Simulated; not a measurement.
# C3Sc2Ce2, PBE: a self-consistent calculation at fixed positions

Program: an electronic-structure code (development build), plane waves with its own PAW datasets. The cell is a known structure type with other elements put in, then strained and with its atoms displaced. It was generated, and needn't be a real material.

## Input

Lengths are in Å, energies in eV and positions fractional. Keys for the starting density, mixing and convergence are left out.

```yaml
crystal:
  lattice:
    - [-0.013298, 3.4506, -0.067029]
    - [6.144468, -1.748561, 0.039579]
    - [2.197207, 0.097912, -5.356062]
  atoms:
    - { symbol: C, position: [0.777262, 0.520259, 0.733397] }
    - { symbol: C, position: [0.278509, 0.516971, 0.286603] }
    - { symbol: C, position: [0.017364, 0.001962, 0.99848] }
    - { symbol: Sc, position: [0.132341, 0.306475, 0.677468] }
    - { symbol: Sc, position: [0.795623, 0.68304, 0.351297] }
    - { symbol: Ce, position: [0.398996, 0.772618, 0.813798] }
    - { symbol: Ce, position: [0.630652, 0.244089, 0.168765] }
kpoints:
  mp_grid: { grid: [6, 3, 4], shift: [0.5, 0.0, 0.0] }
magnetization:
  spin_polarized: false
scf:
  occupations: { method: fermi_dirac }
  lower_state_search: "off"
hamiltonian:
  pseudopotentials: { kind: paw }
  xc: pbe
basis:
  ecutwfc: 420
```

## Result

- Free energy: -18175.7100 eV per cell, -2596.5300 eV per atom (its zero depends on the PAW datasets)
- Energy extrapolated to zero smearing: -18175.5904 eV per cell
- Valence electrons: 58
- k-points at the start of the run: 36
- Spin: not polarised

Electrons near each atom are the smooth valence density's integral over a sphere (radii in Å: C 1.06, Sc 1.40, Ce 1.40). The spheres may overlap, only waves up to 11 Å⁻¹ are summed, and the values aren't ionic charges.

| Atom | Electrons |
|---|---|
| C 1 | 3.89 |
| C 2 | 3.88 |
| C 3 | 3.67 |
| Sc 4 | 10.16 |
| Sc 5 | 10.37 |
| Ce 6 | 9.47 |
| Ce 7 | 9.45 |

Long-wave Fourier components of the smooth valence density, as its integral over the cell times exp(-iG·r), in electrons:

| h k l | d, Å | Re | Im |
|---|---|---|---|
| 0 1 0 | 5.680 | -8.98 | 0.50 |
| 0 0 1 | 5.355 | 0.78 | 1.36 |
| 0 1 1 | 4.942 | 7.78 | -1.21 |
| 1 -1 0 | 3.320 | 3.58 | 1.66 |
| 0 1 -1 | 3.319 | 5.68 | -2.23 |
| 1 0 0 | 3.280 | 1.52 | 1.94 |
| 0 2 1 | 3.029 | -6.76 | 0.56 |
| 1 0 1 | 3.000 | 6.22 | 1.71 |
| 1 -1 -1 | 2.919 | 4.20 | 0.74 |
| 0 1 2 | 2.879 | -8.22 | -0.37 |
| 0 2 0 | 2.840 | -9.80 | -0.93 |
| 1 -1 1 | 2.734 | -12.4 | -2.01 |
| 0 0 2 | 2.678 | -11.6 | 1.09 |
| 1 0 -1 | 2.630 | -11.2 | -3.27 |

This state isn't known to be the ground state.
